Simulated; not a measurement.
# Bi4Cu4, a composed functional: a self-consistent calculation at fixed positions

Program: an electronic-structure code (development build), plane waves with its own PAW datasets. The cell is a slab in vacuum. It was generated, and needn't be a real material.

## Input

Lengths are in Å, energies in eV and positions fractional. Keys for the starting density, mixing and convergence are left out.

```yaml
crystal:
  lattice:
    - [4.346315, 0.0, 0.0]
    - [0.049811, 7.886097, 0.0]
    - [0.0, 0.0, 20.93967199]
  atoms:
    - { symbol: Bi, position: [0.517073, 0.18894, 0.45916457] }
    - { symbol: Bi, position: [0.481162, 0.826256, 0.58622579] }
    - { symbol: Cu, position: [0.959382, 0.411874, 0.4510839] }
    - { symbol: Cu, position: [0.975932, 0.569592, 0.59407196] }
    - { symbol: Bi, position: [0.017824, 0.748985, 0.45373201] }
    - { symbol: Bi, position: [0.031565, 0.235492, 0.59254511] }
    - { symbol: Cu, position: [0.474747, 0.490531, 0.40592804] }
    - { symbol: Cu, position: [0.451631, 0.501262, 0.52401923] }
kpoints:
  mp_grid: { grid: [4, 3, 1], shift: [0.5, 0.5, 0.0] }
magnetization:
  spin_polarized: false
scf:
  occupations: { method: fermi_dirac }
  lower_state_search: "off"
hamiltonian:
  pseudopotentials: { kind: paw }
  xc: { exchange: b88, correlation: vwn5 }
efield:
  axis: 3
  dipole_correction: true
basis:
  ecutwfc: 420
```

## Result

- Free energy: -76823.3242 eV per cell, -9602.9155 eV per atom (its zero depends on the PAW datasets)
- Energy extrapolated to zero smearing: -76823.2443 eV per cell
- Valence electrons: 136
- k-points at the start of the run: 6
- Spin: not polarised

Electrons near each atom are the smooth valence density's integral over a sphere (radii in Å: Bi 1.40, Cu 1.40). The spheres may overlap, only waves up to 11 Å⁻¹ are summed, and the values aren't ionic charges.

| Atom | Electrons |
|---|---|
| Bi 1 | 12.86 |
| Bi 2 | 12.73 |
| Cu 3 | 18.59 |
| Cu 4 | 18.33 |
| Bi 5 | 12.78 |
| Bi 6 | 12.75 |
| Cu 7 | 18.45 |
| Cu 8 | 18.43 |

Long-wave Fourier components of the smooth valence density, as the integral over the cell of the density times exp(-iG·r), in electrons:

| h k l | d, Å | Re | Im |
|---|---|---|---|
| 0 0 1 | 20.940 | -121 | 4.87 |
| 0 0 2 | 10.470 | 83.1 | -5.55 |
| 0 1 0 | 7.886 | -55.9 | -3.25 |
| 0 1 1 | 7.380 | 44.2 | 8.97 |
| 0 1 -1 | 7.380 | 56.1 | -1.80 |
| 0 0 3 | 6.980 | -34.7 | 0.37 |
| 0 1 2 | 6.299 | -24.2 | -13.3 |
| 0 1 -2 | 6.299 | -45.4 | 4.39 |
| 0 0 4 | 5.235 | -8.47 | 9.02 |
| 0 1 3 | 5.227 | 2.17 | 14.6 |
| 0 1 -3 | 5.227 | 28.0 | -3.75 |
| 0 1 4 | 4.361 | 15.4 | -12.5 |
| 0 1 -4 | 4.361 | -9.89 | 0.43 |
| 1 0 0 | 4.346 | 0.17 | -4.33 |

This state isn't known to be the ground state.
